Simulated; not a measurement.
# S4Cs2Fe2, r2SCAN: a self-consistent calculation at fixed positions

Program: an electronic-structure code (development build), plane waves with its own PAW datasets. The cell matches entry 1534325 of the Crystallography Open Database, at 1.015 times its volume per atom.

## Input

Lengths are in Å, energies in eV and positions fractional. Keys for the starting density, mixing and convergence are left out.

```yaml
crystal:
  lattice:
    - [-3.58304441, 5.9901668, 2.72371679]
    - [3.58304441, -5.9901668, 2.72371679]
    - [3.58304441, 5.9901668, -2.72371679]
  atoms:
    - { symbol: S, position: [0.0, 0.244, 0.244] }
    - { symbol: S, position: [0.0, 0.756, 0.756] }
    - { symbol: Cs, position: [0.329, 0.0, 0.329] }
    - { symbol: Cs, position: [0.671, 0.0, 0.671] }
    - { symbol: Fe, position: [0.242, 0.242, 0.0] }
    - { symbol: Fe, position: [0.758, 0.758, 0.0] }
    - { symbol: S, position: [0.651, 0.5, 0.151] }
    - { symbol: S, position: [0.349, 0.5, 0.849] }
kpoints:
  mp_grid: { grid: [4, 4, 3], shift: [0.5, 0.5, 0.5] }
magnetization:
  spin_polarized: true
scf:
  occupations: { method: fermi_dirac }
hamiltonian:
  pseudopotentials: { kind: paw }
  xc: r2scan
basis:
  ecutwfc: 500
```

## Result

- Free energy: -23975.5795 eV per cell, -2996.9474 eV per atom (its zero depends on the PAW datasets)
- Energy extrapolated to zero smearing: -23975.5790 eV per cell
- Valence electrons: 74
- k-points at the start of the run: 24 (the crystal's symmetry wasn't imposed)
- Spin: collinear
- Total spin moment of the cell: about 0.0 μB

Electrons near each atom are the smooth valence density's integral over a sphere (radii in Å: S 1.32, Cs 1.40, Fe 1.40). The spheres may overlap, only waves up to 11 Å⁻¹ are summed, and the values aren't ionic charges. The spin moments are the program's own, from other spheres that don't overlap.

| Atom | Electrons | Spin moment, μB |
|---|---|---|
| S 1 | 5.44 | 0.00 |
| S 2 | 5.44 | 0.00 |
| Cs 3 | 6.68 | 0.00 |
| Cs 4 | 6.68 | 0.00 |
| Fe 5 | 15.82 | -3.25 |
| Fe 6 | 15.82 | 3.25 |
| S 7 | 5.39 | 0.00 |
| S 8 | 5.39 | 0.00 |

Long-wave Fourier components of the smooth valence density, as its integral over the cell times exp(-iG·r), in electrons:

| h k l | d, Å | Re | Im |
|---|---|---|---|
| 0 0 1 | 6.150 | 28.9 | 0.00 |
| 1 -1 0 | 6.150 | 28.9 | 0.00 |
| 1 -1 1 | 5.990 | 28.3 | 0.00 |
| 0 1 -1 | 4.959 | -0.29 | 0.00 |
| 1 0 0 | 4.959 | -0.29 | 0.00 |
| 0 1 0 | 4.337 | 3.48 | 0.00 |
| 1 0 -1 | 4.337 | 3.48 | 0.00 |
| 1 -1 -1 | 3.583 | 32.6 | 0.00 |
| 0 1 -2 | 3.513 | -0.62 | 0.00 |
| 1 0 1 | 3.513 | -0.62 | 0.00 |
| 1 -2 1 | 3.513 | -0.62 | 0.00 |
| 2 -1 0 | 3.513 | -0.62 | 0.00 |
| 1 -1 2 | 3.488 | 26.0 | 0.00 |
| 2 -2 1 | 3.488 | 26.0 | 0.00 |

This state isn't known to be the ground state.
